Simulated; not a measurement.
# TeCu2Na2O6, PBE: a self-consistent calculation at fixed positions

Program: an electronic-structure code (development build), plane waves with its own PAW datasets. The cell is disordered. It was generated, and needn't be a real material.

## Input

Lengths are in Å, energies in eV and positions fractional. Keys for the starting density, mixing and convergence are left out.

```yaml
crystal:
  lattice:
    - [5.087047, -0.604622, 0.377452]
    - [0.010592, 5.442475, 0.844129]
    - [-0.247273, -0.688641, 5.286263]
  atoms:
    - { symbol: Te, position: [0.141559, 0.923897, 0.632185] }
    - { symbol: Cu, position: [0.490576, 0.318953, 0.038163] }
    - { symbol: Cu, position: [0.226801, 0.443903, 0.60841] }
    - { symbol: Na, position: [0.69934, 0.202902, 0.520535] }
    - { symbol: Na, position: [0.156076, 0.70131, 0.136294] }
    - { symbol: O, position: [0.568155, 0.795114, 0.35491] }
    - { symbol: O, position: [0.495288, 0.949916, 0.876667] }
    - { symbol: O, position: [0.731681, 0.005445, 0.112477] }
    - { symbol: O, position: [0.594758, 0.682376, 0.73338] }
    - { symbol: O, position: [0.139443, 0.179505, 0.289925] }
    - { symbol: O, position: [0.829464, 0.644907, 0.484997] }
kpoints:
  mp_grid: { grid: [4, 4, 4], shift: [0.5, 0.0, 0.0] }
magnetization:
  spin_polarized: false
scf:
  occupations: { method: fermi_dirac }
  lower_state_search: "off"
hamiltonian:
  pseudopotentials: { kind: paw }
  xc: pbe
basis:
  ecutwfc: 420
```

## Result

- Free energy: -26589.7328 eV per cell, -2417.2484 eV per atom (its zero depends on the PAW datasets)
- Energy extrapolated to zero smearing: -26589.6349 eV per cell
- Valence electrons: 108
- k-points at the start of the run: 32
- Spin: not polarised

Electrons near each atom are the smooth valence density's integral over a sphere (radii in Å: Te 1.40, Cu 1.40, Na 1.40, O 0.95). The spheres may overlap, only waves up to 11 Å⁻¹ are summed, and the values aren't ionic charges.

| Atom | Electrons |
|---|---|
| Te 1 | 13.98 |
| Cu 2 | 18.12 |
| Cu 3 | 18.25 |
| Na 4 | 8.39 |
| Na 5 | 8.34 |
| O 6 | 5.33 |
| O 7 | 5.46 |
| O 8 | 5.32 |
| O 9 | 5.35 |
| O 10 | 5.43 |
| O 11 | 5.43 |

Long-wave Fourier components of the smooth valence density, as its integral over the cell times exp(-iG·r), in electrons:

| h k l | d, Å | Re | Im |
|---|---|---|---|
| 0 1 0 | 5.476 | -2.90 | -4.63 |
| 0 0 1 | 5.330 | -10.7 | 6.96 |
| 1 0 0 | 5.104 | -13.8 | -16.0 |
| 1 -1 0 | 3.945 | 5.15 | -1.12 |
| 0 1 1 | 3.875 | 0.34 | -10.4 |
| 1 0 1 | 3.772 | -11.5 | 5.14 |
| 0 1 -1 | 3.766 | 7.41 | -3.41 |
| 1 0 -1 | 3.607 | -29.6 | 4.81 |
| 1 1 0 | 3.554 | 2.65 | 23.1 |
| 1 -1 1 | 3.192 | -4.16 | -11.6 |
| 1 -1 -1 | 3.150 | 1.44 | -15.7 |
| 1 1 1 | 3.027 | 8.31 | 11.0 |
| 1 1 -1 | 2.891 | 2.90 | 12.2 |
| 0 2 0 | 2.738 | -6.39 | 13.4 |

This state isn't known to be the ground state.
